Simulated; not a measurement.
# Cu10Er2, PBE +U: a self-consistent calculation at fixed positions

Program: an electronic-structure code (development build), plane waves with its own PAW datasets. The cell matches entry 1524136 of the Crystallography Open Database, at 0.995 times its volume per atom.

## Input

Lengths are in Å, energies in eV and positions fractional. Keys for the starting density, mixing and convergence are left out.

```yaml
crystal:
  lattice:
    - [0.0, 3.49503655, 3.49503655]
    - [6.99007311, 0.0, 6.99007311]
    - [3.49503655, 3.49503655, 0.0]
  atoms:
    - { symbol: Cu, position: [0.625, 0.3125, 0.625] }
    - { symbol: Cu, position: [0.625, 0.8125, 0.625] }
    - { symbol: Cu, position: [0.125, 0.3125, 0.625] }
    - { symbol: Cu, position: [0.125, 0.8125, 0.625] }
    - { symbol: Cu, position: [0.625, 0.3125, 0.125] }
    - { symbol: Cu, position: [0.625, 0.8125, 0.125] }
    - { symbol: Cu, position: [0.625, 0.0625, 0.625] }
    - { symbol: Cu, position: [0.625, 0.5625, 0.625] }
    - { symbol: Cu, position: [0.25, 0.125, 0.25] }
    - { symbol: Cu, position: [0.25, 0.625, 0.25] }
    - { symbol: Er, position: [0.0, 0.0, 0.0] }
    - { symbol: Er, position: [0.0, 0.5, 0.0] }
kpoints:
  mp_grid: { grid: [5, 3, 5], shift: [0.0, 0.5, 0.0] }
magnetization:
  spin_polarized: true
scf:
  occupations: { method: fermi_dirac }
hamiltonian:
  pseudopotentials: { kind: paw }
  xc: pbe
  hubbard:
    projectors: all-electron-ortho-atomic
    sites:
      - { species: Cu, l: d, u: 2.18, j: 0.83 }
      - { species: Er, l: f, u: 6.3, j: 0.44 }
basis:
  ecutwfc: 420
```

## Result

- Free energy: -90426.5057 eV per cell, -7535.5421 eV per atom (its zero depends on the PAW datasets)
- Energy extrapolated to zero smearing: -90426.3793 eV per cell
- Valence electrons: 234
- k-points at the start of the run: 38 (the crystal's symmetry wasn't imposed)
- Spin: collinear

Electrons near each atom are the smooth valence density's integral over a sphere (radii in Å: Cu 1.40, Er 1.40). The spheres may overlap, only waves up to 11 Å⁻¹ are summed, and the values aren't ionic charges. The spin moments are the program's own, from other spheres that don't overlap.

| Atom | Electrons | Spin moment, μB |
|---|---|---|
| Cu 1 | 18.84 | 0.01 |
| Cu 2 | 18.84 | 0.01 |
| Cu 3 | 18.84 | 0.01 |
| Cu 4 | 18.84 | 0.01 |
| Cu 5 | 18.83 | 0.01 |
| Cu 6 | 18.83 | 0.01 |
| Cu 7 | 18.84 | 0.01 |
| Cu 8 | 18.84 | 0.01 |
| Cu 9 | 18.22 | 0.00 |
| Cu 10 | 18.22 | 0.00 |
| Er 11 | 19.72 | 3.04 |
| Er 12 | 19.72 | 3.04 |

Long-wave Fourier components of the smooth valence density, as its integral over the cell times exp(-iG·r), in electrons:

| h k l | d, Å | Re | Im |
|---|---|---|---|
| 0 2 0 | 4.036 | -12.2 | 13.4 |
| 1 2 1 | 4.036 | -12.2 | -13.5 |
| 0 0 1 | 4.036 | -12.2 | 13.5 |
| 1 0 0 | 4.036 | -12.2 | 13.5 |
| 0 2 1 | 3.495 | 0.35 | 0.00 |
| 1 2 0 | 3.495 | 0.35 | 0.00 |
| 1 0 1 | 3.495 | 0.34 | 0.00 |
| 1 4 1 | 2.471 | 51.1 | 0.00 |
| 0 2 -1 | 2.471 | 51.1 | 0.00 |
| 1 -2 0 | 2.471 | 51.1 | 0.00 |
| 1 0 -1 | 2.471 | 51.1 | 0.00 |
| 1 2 2 | 2.471 | 51.1 | 0.00 |
| 2 2 1 | 2.471 | 51.1 | 0.00 |
| 0 4 1 | 2.108 | 54.7 | 57.0 |

This state isn't known to be the ground state. An open f shell has many self-consistent states, and a run often ends in a higher one.
